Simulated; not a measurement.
# P2Pt2Au2, PBE: a self-consistent calculation at fixed positions

Program: an electronic-structure code (development build), plane waves with its own PAW datasets. The cell is a known structure type with other elements put in, then strained and with its atoms displaced. It was generated, and needn't be a real material.

## Input

Lengths are in Å, energies in eV and positions fractional. Keys for the starting density, mixing and convergence are left out.

```yaml
crystal:
  lattice:
    - [3.917993, -0.00177, 0.001207]
    - [-1.960529, 3.390185, -0.001973]
    - [0.002311, -0.003028, 7.493146]
  atoms:
    - { symbol: P, position: [0.332668, 0.663709, 0.230253] }
    - { symbol: P, position: [0.65965, 0.361208, 0.73255] }
    - { symbol: Pt, position: [0.00475, 0.00251, 0.976116] }
    - { symbol: Pt, position: [0.047147, 0.059208, 0.51146] }
    - { symbol: Au, position: [0.304024, 0.630642, 0.761556] }
    - { symbol: Au, position: [0.723968, 0.387639, 0.251718] }
kpoints:
  mp_grid: { grid: [5, 5, 3], shift: [0.0, 0.0, 0.5] }
magnetization:
  spin_polarized: false
scf:
  occupations: { method: fermi_dirac }
  lower_state_search: "off"
hamiltonian:
  pseudopotentials: { kind: paw }
  xc: pbe
basis:
  ecutwfc: 420
```

## Result

- Free energy: -52852.1372 eV per cell, -8808.6895 eV per atom (its zero depends on the PAW datasets)
- Energy extrapolated to zero smearing: -52852.0786 eV per cell
- Valence electrons: 84
- k-points at the start of the run: 38
- Spin: not polarised

Electrons near each atom are the smooth valence density's integral over a sphere (radii in Å: P 1.39, Pt 1.40, Au 1.40). The spheres may overlap, only waves up to 11 Å⁻¹ are summed, and the values aren't ionic charges.

| Atom | Electrons |
|---|---|
| P 1 | 5.22 |
| P 2 | 5.26 |
| Pt 3 | 16.86 |
| Pt 4 | 16.82 |
| Au 5 | 18.43 |
| Au 6 | 18.33 |

Long-wave Fourier components of the smooth valence density, as its integral over the cell times exp(-iG·r), in electrons:

| h k l | d, Å | Re | Im |
|---|---|---|---|
| 0 0 1 | 7.493 | 0.99 | 3.60 |
| 0 0 2 | 3.747 | -6.99 | 3.08 |
| 1 -1 0 | 3.393 | 9.73 | 0.95 |
| 1 0 0 | 3.391 | 14.9 | -3.36 |
| 0 1 0 | 3.389 | 2.17 | -3.33 |
| 1 -1 1 | 3.092 | -18.0 | 3.76 |
| 1 -1 -1 | 3.090 | 17.1 | -3.25 |
| 1 0 1 | 3.089 | 20.3 | 1.96 |
| 1 0 -1 | 3.089 | -20.1 | 1.31 |
| 0 1 -1 | 3.089 | 13.4 | 1.76 |
| 0 1 1 | 3.087 | -13.0 | 8.11 |
| 1 -1 2 | 2.516 | 26.8 | 1.22 |
| 0 1 -2 | 2.514 | 33.3 | -4.84 |
| 1 0 2 | 2.514 | 23.6 | -2.20 |

This state isn't known to be the ground state.
